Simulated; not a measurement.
# PdSc2, a composed functional: a self-consistent calculation at fixed positions

Program: an electronic-structure code (development build), plane waves with its own PAW datasets. The cell is a known structure type with other elements put in, then strained and with its atoms displaced. It was generated, and needn't be a real material.

## Input

Lengths are in Å, energies in eV and positions fractional. Keys for the starting density, mixing and convergence are left out.

```yaml
crystal:
  lattice:
    - [0.016449, 3.058583, 0.01723]
    - [3.167679, 0.016449, -0.025799]
    - [1.635952, 1.508206, -5.673453]
  atoms:
    - { symbol: Pd, position: [0.998288, 0.004664, 0.009939] }
    - { symbol: Sc, position: [0.306924, 0.341692, 0.345456] }
    - { symbol: Sc, position: [0.648299, 0.677453, 0.668004] }
kpoints:
  mp_grid: { grid: [6, 6, 3], shift: [0.0, 0.0, 0.5] }
magnetization:
  spin_polarized: false
scf:
  occupations: { method: fermi_dirac }
  lower_state_search: "off"
hamiltonian:
  pseudopotentials: { kind: paw }
  xc: { exchange: { rpbe: 0.61, slater: 0.39 }, correlation: vwn5 }
basis:
  ecutwfc: 420
```

## Result

- Free energy: -11228.1339 eV per cell, -3742.7113 eV per atom (its zero depends on the PAW datasets)
- Energy extrapolated to zero smearing: -11228.0493 eV per cell
- Valence electrons: 40
- k-points at the start of the run: 56
- Spin: not polarised

Electrons near each atom are the smooth valence density's integral over a sphere (radii in Å: Pd 1.40, Sc 1.40). The spheres may overlap, only waves up to 11 Å⁻¹ are summed, and the values aren't ionic charges.

| Atom | Electrons |
|---|---|
| Pd 1 | 17.31 |
| Sc 2 | 9.80 |
| Sc 3 | 9.79 |

Long-wave Fourier components of the smooth valence density, as its integral over the cell times exp(-iG·r), in electrons:

| h k l | d, Å | Re | Im |
|---|---|---|---|
| 0 0 1 | 5.668 | 6.05 | -0.58 |
| 0 1 1 | 3.063 | 5.70 | -0.46 |
| 0 1 0 | 3.038 | 5.48 | 0.03 |
| 1 0 0 | 2.961 | 5.63 | -0.72 |
| 1 0 1 | 2.945 | 5.37 | -1.21 |
| 0 0 2 | 2.834 | 5.78 | -0.95 |
| 0 1 2 | 2.447 | 19.8 | -2.98 |
| 0 1 -1 | 2.409 | 19.7 | 0.13 |
| 1 0 -1 | 2.390 | 19.4 | 2.54 |
| 1 0 2 | 2.365 | 19.3 | -0.48 |
| 1 1 1 | 2.212 | 17.7 | -0.34 |
| 1 -1 0 | 2.188 | 17.4 | 2.16 |
| 1 1 2 | 2.063 | 3.18 | -1.08 |
| 1 1 0 | 2.058 | 3.28 | -0.50 |

This state isn't known to be the ground state.
